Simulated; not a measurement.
# LaHg2, HSE06: a self-consistent calculation at fixed positions

Program: an electronic-structure code (development build), plane waves with its own PAW datasets. The cell is a crystal's, with a point defect. It was generated, and needn't be a real material.

## Input

Lengths are in Å, energies in eV and positions fractional. Keys for the starting density, mixing and convergence are left out.

```yaml
crystal:
  lattice:
    - [5.029282, 0.039025, -0.092289]
    - [-2.480844, 4.249513, 0.122175]
    - [-0.067914, 0.064606, 3.635083]
  atoms:
    - { symbol: La, position: [0.325399, 0.636307, 0.427753] }
    - { symbol: Hg, position: [0.696638, 0.322882, 0.546262] }
    - { symbol: Hg, position: [0.965675, 0.03129, 0.016704] }
kpoints:
  mp_grid: { grid: [3, 3, 3], shift: [0, 0, 0] }
magnetization:
  spin_polarized: false
scf:
  occupations: { method: gaussian, width: 0.0137 }
hamiltonian:
  pseudopotentials: { kind: paw }
  xc: hse06
basis:
  ecutwfc: 420
```

## Result

The hybrid ran on the mesh above. Its free energy and density were then corrected to a 4×4×5 mesh, by adding the change that a PBE run showed between the two meshes.

- Free energy: -33888.1340 eV per cell, -11296.0447 eV per atom (its zero depends on the PAW datasets)
- Valence electrons: 51
- k-points at the start of the run: 14
- Spin: not polarised

Electrons near each atom are the smooth valence density's integral over a sphere (radii in Å: La 1.40, Hg 1.40). The spheres may overlap, only waves up to 11 Å⁻¹ are summed, and the values aren't ionic charges.

| Atom | Electrons |
|---|---|
| La 1 | 8.31 |
| Hg 2 | 18.77 |
| Hg 3 | 18.65 |

Long-wave Fourier components of the smooth valence density, as its integral over the cell times exp(-iG·r), in electrons:

| h k l | d, Å | Re | Im |
|---|---|---|---|
| 1 0 0 | 4.363 | 7.29 | 12.6 |
| 1 -1 0 | 4.300 | 1.04 | 1.00 |
| 0 1 0 | 4.267 | 4.27 | -12.4 |
| 0 0 1 | 3.631 | -4.21 | 0.26 |
| 1 -1 -1 | 2.846 | 15.7 | 12.9 |
| 0 1 1 | 2.816 | 22.5 | 3.74 |
| 1 0 -1 | 2.811 | 20.8 | -3.76 |
| 1 0 1 | 2.772 | 12.2 | -6.95 |
| 0 1 -1 | 2.717 | 14.1 | 7.02 |
| 1 -1 1 | 2.708 | 23.3 | 6.74 |
| 2 -1 0 | 2.513 | 20.8 | 1.43 |
| 1 1 0 | 2.493 | 23.4 | -0.45 |
| 1 -2 0 | 2.458 | 20.7 | 1.79 |
| 2 0 0 | 2.181 | 0.01 | -0.24 |

This state isn't known to be the ground state.
